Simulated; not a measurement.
# Li, PBE: a self-consistent calculation at fixed positions

Program: an electronic-structure code (development build), plane waves with its own PAW datasets. The system is an isolated atom, molecule or cluster in a periodic box.

## Input

Lengths are in Å, energies in eV and positions fractional. Keys for the starting density, mixing and convergence are left out.

```yaml
crystal:
  lattice:
    - [7.637093, 0.0, 0.0]
    - [0.0, 7.637093, 0.0]
    - [0.0, 0.0, 7.637093]
  atoms:
    - { symbol: Li, position: [0.5, 0.5, 0.5], spin: 1.0 }
kpoints:
  mp_grid: { grid: [1, 1, 1], shift: [0.0, 0.0, 0.0] }
magnetization:
  spin_polarized: true
scf:
  occupations: { method: gaussian, width: 0.0396 }
hamiltonian:
  pseudopotentials: { kind: paw }
  xc: pbe
basis:
  ecutwfc: 420
```

## Result

- Free energy: -203.2492 eV per cell, -203.2492 eV per atom (its zero depends on the PAW datasets)
- Energy extrapolated to zero smearing: -203.2492 eV per cell
- Valence electrons: 3
- k-points at the start of the run: 1
- Spin: collinear
- Total spin moment of the cell: about 1.0 μB

Electrons near each atom are the smooth valence density's integral over a sphere (radii in Å: Li 1.40). The spheres may overlap, only waves up to 11 Å⁻¹ are summed, and the values aren't ionic charges. The spin moments are the program's own, from other spheres that don't overlap.

| Atom | Electrons | Spin moment, μB |
|---|---|---|
| Li 1 | 2.19 | 0.90 |

Long-wave Fourier components of the smooth valence density, as its integral over the cell times exp(-iG·r), in electrons:

| h k l | d, Å | Re | Im |
|---|---|---|---|
| 0 0 1 | 7.637 | -2.50 | 0.00 |
| 0 1 0 | 7.637 | -2.50 | 0.00 |
| 1 0 0 | 7.637 | -2.50 | 0.00 |
| 0 1 1 | 5.400 | 2.23 | 0.00 |
| 0 1 -1 | 5.400 | 2.23 | 0.00 |
| 1 0 1 | 5.400 | 2.23 | 0.00 |
| 1 0 -1 | 5.400 | 2.23 | 0.00 |
| 1 1 0 | 5.400 | 2.23 | 0.00 |
| 1 -1 0 | 5.400 | 2.23 | 0.00 |
| 1 1 1 | 4.409 | -2.06 | 0.00 |
| 1 1 -1 | 4.409 | -2.06 | 0.00 |
| 1 -1 1 | 4.409 | -2.06 | 0.00 |
| 1 -1 -1 | 4.409 | -2.06 | 0.00 |
| 0 0 2 | 3.818 | 1.96 | 0.00 |

This state isn't known to be the ground state.
